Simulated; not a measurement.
# Rh4As2, PBE: a self-consistent calculation at fixed positions

Program: an electronic-structure code (development build), plane waves with its own PAW datasets. The cell is disordered. It was generated, and needn't be a real material.

## Input

Lengths are in Å, energies in eV and positions fractional. Keys for the starting density, mixing and convergence are left out.

```yaml
crystal:
  lattice:
    - [4.987199, -0.326717, 0.011331]
    - [0.798683, 4.376752, 0.318758]
    - [0.017235, -0.281062, 4.966812]
  atoms:
    - { symbol: Rh, position: [0.406052, 0.468672, 0.031593] }
    - { symbol: Rh, position: [0.020314, 0.925079, 0.294215] }
    - { symbol: Rh, position: [0.211195, 0.009735, 0.792248] }
    - { symbol: Rh, position: [0.534684, 0.595618, 0.520861] }
    - { symbol: As, position: [0.711959, 0.950088, 0.879622] }
    - { symbol: As, position: [0.014378, 0.53346, 0.682125] }
kpoints:
  mp_grid: { grid: [4, 4, 4], shift: [0.5, 0.0, 0.5] }
magnetization:
  spin_polarized: false
scf:
  occupations: { method: fermi_dirac }
  lower_state_search: "off"
hamiltonian:
  pseudopotentials: { kind: paw }
  xc: pbe
basis:
  ecutwfc: 420
```

## Result

- Free energy: -35321.8636 eV per cell, -5886.9773 eV per atom (its zero depends on the PAW datasets)
- Energy extrapolated to zero smearing: -35321.7280 eV per cell
- Valence electrons: 98
- k-points at the start of the run: 32
- Spin: not polarised

Electrons near each atom are the smooth valence density's integral over a sphere (radii in Å: Rh 1.40, As 1.40). The spheres may overlap, only waves up to 11 Å⁻¹ are summed, and the values aren't ionic charges.

| Atom | Electrons |
|---|---|
| Rh 1 | 16.13 |
| Rh 2 | 16.02 |
| Rh 3 | 16.45 |
| Rh 4 | 16.15 |
| As 5 | 14.15 |
| As 6 | 14.29 |

Long-wave Fourier components of the smooth valence density, as the integral over the cell of the density times exp(-iG·r), in electrons:

| h k l | d, Å | Re | Im |
|---|---|---|---|
| 0 0 1 | 4.974 | 3.63 | 19.2 |
| 1 0 0 | 4.965 | 1.46 | -9.26 |
| 0 1 0 | 4.431 | 0.82 | 16.6 |
| 1 0 1 | 3.527 | -5.31 | -3.74 |
| 1 1 0 | 3.511 | 13.9 | 4.53 |
| 1 0 -1 | 3.501 | -8.71 | -3.49 |
| 0 1 1 | 3.334 | 10.4 | -9.23 |
| 0 1 -1 | 3.283 | 9.89 | -8.42 |
| 1 -1 0 | 3.132 | 23.5 | 0.54 |
| 1 1 1 | 2.893 | 5.48 | -4.06 |
| 1 1 -1 | 2.845 | -9.01 | 35.4 |
| 1 -1 -1 | 2.658 | 4.18 | 19.4 |
| 1 -1 1 | 2.643 | 1.29 | -6.79 |
| 0 0 2 | 2.487 | -3.63 | 5.55 |

This state isn't known to be the ground state.
